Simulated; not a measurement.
# Li2N2O6, r2SCAN: a self-consistent calculation at fixed positions

Program: an electronic-structure code (development build), plane waves with its own PAW datasets. The cell is a known structure type with other elements put in, at an estimated volume, with no exact symmetry. It was generated, and needn't be a real material.

## Input

Lengths are in Å, energies in eV and positions fractional. Keys for the starting density, mixing and convergence are left out.

```yaml
crystal:
  lattice:
    - [1.91853167, -4.39171645, -0.00222184]
    - [0.01770921, 2.63801746, -4.02999264]
    - [5.83358429, 0.02071132, -0.01244091]
  atoms:
    - { symbol: Li, position: [0.041797, 0.049651, 0.986722] }
    - { symbol: Li, position: [0.006505, 0.533159, 0.485635] }
    - { symbol: "N", position: [0.51713, 0.806795, 0.736232] }
    - { symbol: "N", position: [0.561611, 0.319071, 0.239459] }
    - { symbol: O, position: [0.993572, 0.782659, 0.728722] }
    - { symbol: O, position: [0.474694, 0.182872, 0.746642] }
    - { symbol: O, position: [0.977891, 0.276979, 0.774169] }
    - { symbol: O, position: [0.053219, 0.223277, 0.245051] }
    - { symbol: O, position: [0.496595, 0.759682, 0.243387] }
    - { symbol: O, position: [0.98946, 0.74925, 0.282628] }
kpoints:
  mp_grid: { grid: [5, 5, 4], shift: [0.5, 0.5, 0.5] }
magnetization:
  spin_polarized: false
scf:
  occupations: { method: fermi_dirac, width: 0.0516 }
  lower_state_search: "off"
hamiltonian:
  pseudopotentials: { kind: paw }
  xc: r2scan
basis:
  ecutwfc: 500
```

## Result

- Free energy: -4557.6864 eV per cell, -455.7686 eV per atom (its zero depends on the PAW datasets)
- Energy extrapolated to zero smearing: -4557.6461 eV per cell
- Valence electrons: 52
- k-points at the start of the run: 50
- Spin: not polarised

Electrons near each atom are the smooth valence density's integral over a sphere (radii in Å: Li 1.40, N 1.02, O 0.95). The spheres may overlap, only waves up to 11 Å⁻¹ are summed, and the values aren't ionic charges.

| Atom | Electrons |
|---|---|
| Li 1 | 5.06 |
| Li 2 | 5.12 |
| N 3 | 3.95 |
| N 4 | 3.91 |
| O 5 | 5.22 |
| O 6 | 5.26 |
| O 7 | 5.23 |
| O 8 | 5.24 |
| O 9 | 5.22 |
| O 10 | 5.26 |

Long-wave Fourier components of the smooth valence density, as its integral over the cell times exp(-iG·r), in electrons:

| h k l | d, Å | Re | Im |
|---|---|---|---|
| 0 0 1 | 5.171 | -0.79 | -0.04 |
| 1 -1 0 | 4.031 | -0.02 | -0.87 |
| 0 1 0 | 4.029 | 3.00 | 0.39 |
| 1 0 1 | 3.996 | -1.34 | -0.35 |
| 1 0 0 | 3.679 | 6.76 | -0.19 |
| 0 1 1 | 3.673 | 6.36 | 0.35 |
| 1 -1 1 | 3.648 | 5.92 | -1.74 |
| 1 -1 -1 | 2.855 | 1.48 | 6.00 |
| 0 1 -1 | 2.841 | 0.61 | -6.63 |
| 1 0 2 | 2.815 | 1.63 | 2.71 |
| 0 0 2 | 2.586 | -23.3 | 0.77 |
| 1 0 -1 | 2.501 | -0.22 | -0.40 |
| 0 1 2 | 2.489 | -1.66 | -0.84 |
| 1 -1 2 | 2.473 | -0.05 | -0.43 |

This state isn't known to be the ground state.
